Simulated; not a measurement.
# Ba2Au4S4, PBE: a self-consistent calculation at fixed positions

Program: an electronic-structure code (development build), plane waves with its own PAW datasets. The cell is strained, with displaced atoms. It was generated, and needn't be a real material.

## Input

Lengths are in Å, energies in eV and positions fractional. Keys for the starting density, mixing and convergence are left out.

```yaml
crystal:
  lattice:
    - [-0.162282, 6.238411, -0.093427]
    - [6.454718, -0.162282, -0.149374]
    - [3.295683, 3.131548, -6.597417]
  atoms:
    - { symbol: Ba, position: [0.364912, 0.627333, 0.744269] }
    - { symbol: Ba, position: [0.630748, 0.36696, 0.255522] }
    - { symbol: Au, position: [0.005622, 0.506358, 0.495088] }
    - { symbol: Au, position: [0.502431, 0.000116, 0.999926] }
    - { symbol: Au, position: [0.006366, 0.001217, 0.494571] }
    - { symbol: Au, position: [0.003972, 0.991826, 0.000464] }
    - { symbol: S, position: [0.136169, 0.384789, 0.237714] }
    - { symbol: S, position: [0.379613, 0.124004, 0.742673] }
    - { symbol: S, position: [0.86191, 0.608687, 0.768138] }
    - { symbol: S, position: [0.622424, 0.870593, 0.264905] }
kpoints:
  mp_grid: { grid: [3, 3, 3], shift: [0.5, 0.0, 0.5] }
magnetization:
  spin_polarized: false
scf:
  occupations: { method: fermi_dirac, width: 0.02 }
  lower_state_search: "off"
hamiltonian:
  pseudopotentials: { kind: paw }
  xc: pbe
basis:
  ecutwfc: 420
```

## Result

- Free energy: -68114.0014 eV per cell, -6811.4001 eV per atom (its zero depends on the PAW datasets)
- Energy extrapolated to zero smearing: -68114.0014 eV per cell
- Valence electrons: 120
- k-points at the start of the run: 14
- Spin: not polarised

Electrons near each atom are the smooth valence density's integral over a sphere (radii in Å: Ba 1.40, Au 1.40, S 1.32). The spheres may overlap, only waves up to 11 Å⁻¹ are summed, and the values aren't ionic charges.

| Atom | Electrons |
|---|---|
| Ba 1 | 7.36 |
| Ba 2 | 7.36 |
| Au 3 | 17.83 |
| Au 4 | 17.89 |
| Au 5 | 17.92 |
| Au 6 | 18.02 |
| S 7 | 5.50 |
| S 8 | 5.57 |
| S 9 | 5.44 |
| S 10 | 5.51 |

Long-wave Fourier components of the smooth valence density, as its integral over the cell times exp(-iG·r), in electrons:

| h k l | d, Å | Re | Im |
|---|---|---|---|
| 0 0 1 | 6.468 | -0.27 | -1.14 |
| 0 1 1 | 5.880 | 22.6 | -0.04 |
| 1 0 1 | 5.683 | -21.8 | -0.01 |
| 0 1 0 | 5.661 | 22.7 | 1.16 |
| 1 0 0 | 5.546 | 22.7 | -1.43 |
| 1 -1 0 | 4.600 | -1.20 | -1.50 |
| 1 1 1 | 4.366 | 0.20 | 0.11 |
| 1 -1 -1 | 3.768 | -4.64 | -0.34 |
| 1 -1 1 | 3.730 | 4.57 | -0.98 |
| 1 1 2 | 3.713 | 4.58 | 0.31 |
| 0 1 2 | 3.665 | 32.7 | 1.38 |
| 1 0 2 | 3.599 | 31.2 | 0.53 |
| 1 1 0 | 3.532 | -4.24 | 0.96 |
| 0 1 -1 | 3.508 | 31.6 | 0.39 |

This state isn't known to be the ground state.
